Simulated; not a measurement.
# Te4K4P7Si, PBE: a self-consistent calculation at fixed positions

Program: an electronic-structure code (development build), plane waves with its own PAW datasets. The cell is a crystal's, with a point defect. It was generated, and needn't be a real material.

## Input

Lengths are in Å, energies in eV and positions fractional. Keys for the starting density, mixing and convergence are left out.

```yaml
crystal:
  lattice:
    - [6.755052, -0.246448, 0.009182]
    - [-0.232585, 6.327991, 0.061811]
    - [-0.057806, 0.096456, 9.693639]
  atoms:
    - { symbol: Te, position: [0.671702, 0.259363, 0.104509] }
    - { symbol: Te, position: [0.317908, 0.767523, 0.87695] }
    - { symbol: Te, position: [0.85895, 0.26114, 0.721206] }
    - { symbol: Te, position: [0.148034, 0.750188, 0.257746] }
    - { symbol: K, position: [0.047971, 0.231279, 0.387101] }
    - { symbol: K, position: [0.980828, 0.740078, 0.621796] }
    - { symbol: K, position: [0.237799, 0.281318, 0.024049] }
    - { symbol: K, position: [0.789045, 0.731989, 0.025773] }
    - { symbol: P, position: [0.393728, 0.997898, 0.573615] }
    - { symbol: P, position: [0.585139, 0.492347, 0.423204] }
    - { symbol: P, position: [0.561664, 0.008654, 0.422133] }
    - { symbol: P, position: [0.36596, 0.494408, 0.560121] }
    - { symbol: P, position: [0.494616, 0.276045, 0.31928] }
    - { symbol: P, position: [0.507817, 0.724505, 0.719338] }
    - { symbol: P, position: [0.502221, 0.201199, 0.741359] }
    - { symbol: Si, position: [0.503901, 0.759673, 0.286253] }
kpoints:
  mp_grid: { grid: [3, 3, 2], shift: [0.5, 0.5, 0.0] }
magnetization:
  spin_polarized: false
scf:
  occupations: { method: fermi_dirac }
  lower_state_search: "off"
hamiltonian:
  pseudopotentials: { kind: paw }
  xc: pbe
basis:
  ecutwfc: 420
```

## Result

- Free energy: -39995.0749 eV per cell, -2499.6922 eV per atom (its zero depends on the PAW datasets)
- Energy extrapolated to zero smearing: -39994.9879 eV per cell
- Valence electrons: 139
- k-points at the start of the run: 10
- Spin: not polarised

Electrons near each atom are the smooth valence density's integral over a sphere (radii in Å: Te 1.40, K 1.40, P 1.39, Si 1.40). The spheres may overlap, only waves up to 11 Å⁻¹ are summed, and the values aren't ionic charges.

| Atom | Electrons |
|---|---|
| Te 1 | 14.21 |
| Te 2 | 14.55 |
| Te 3 | 14.16 |
| Te 4 | 14.24 |
| K 5 | 7.88 |
| K 6 | 7.88 |
| K 7 | 7.87 |
| K 8 | 7.88 |
| P 9 | 5.25 |
| P 10 | 5.66 |
| P 11 | 5.63 |
| P 12 | 4.81 |
| P 13 | 5.62 |
| P 14 | 5.12 |
| P 15 | 4.54 |
| Si 16 | 3.75 |

Long-wave Fourier components of the smooth valence density, as its integral over the cell times exp(-iG·r), in electrons:

| h k l | d, Å | Re | Im |
|---|---|---|---|
| 0 0 1 | 9.692 | 3.28 | -0.33 |
| 1 0 0 | 6.741 | -6.07 | -4.12 |
| 0 1 0 | 6.314 | -2.09 | -1.15 |
| 1 0 -1 | 5.543 | -1.47 | 1.77 |
| 1 0 1 | 5.525 | -9.36 | 1.82 |
| 0 1 1 | 5.339 | -2.85 | 3.00 |
| 0 1 -1 | 5.244 | -0.26 | 0.60 |
| 0 0 2 | 4.846 | -9.20 | -4.68 |
| 1 -1 0 | 4.786 | -27.8 | -5.28 |
| 1 1 0 | 4.449 | 24.1 | 0.53 |
| 1 -1 -1 | 4.321 | 9.22 | 3.05 |
| 1 -1 1 | 4.262 | -17.2 | -8.93 |
| 1 1 1 | 4.061 | 17.9 | 2.36 |
| 1 1 -1 | 4.026 | -11.4 | 1.32 |

This state isn't known to be the ground state.
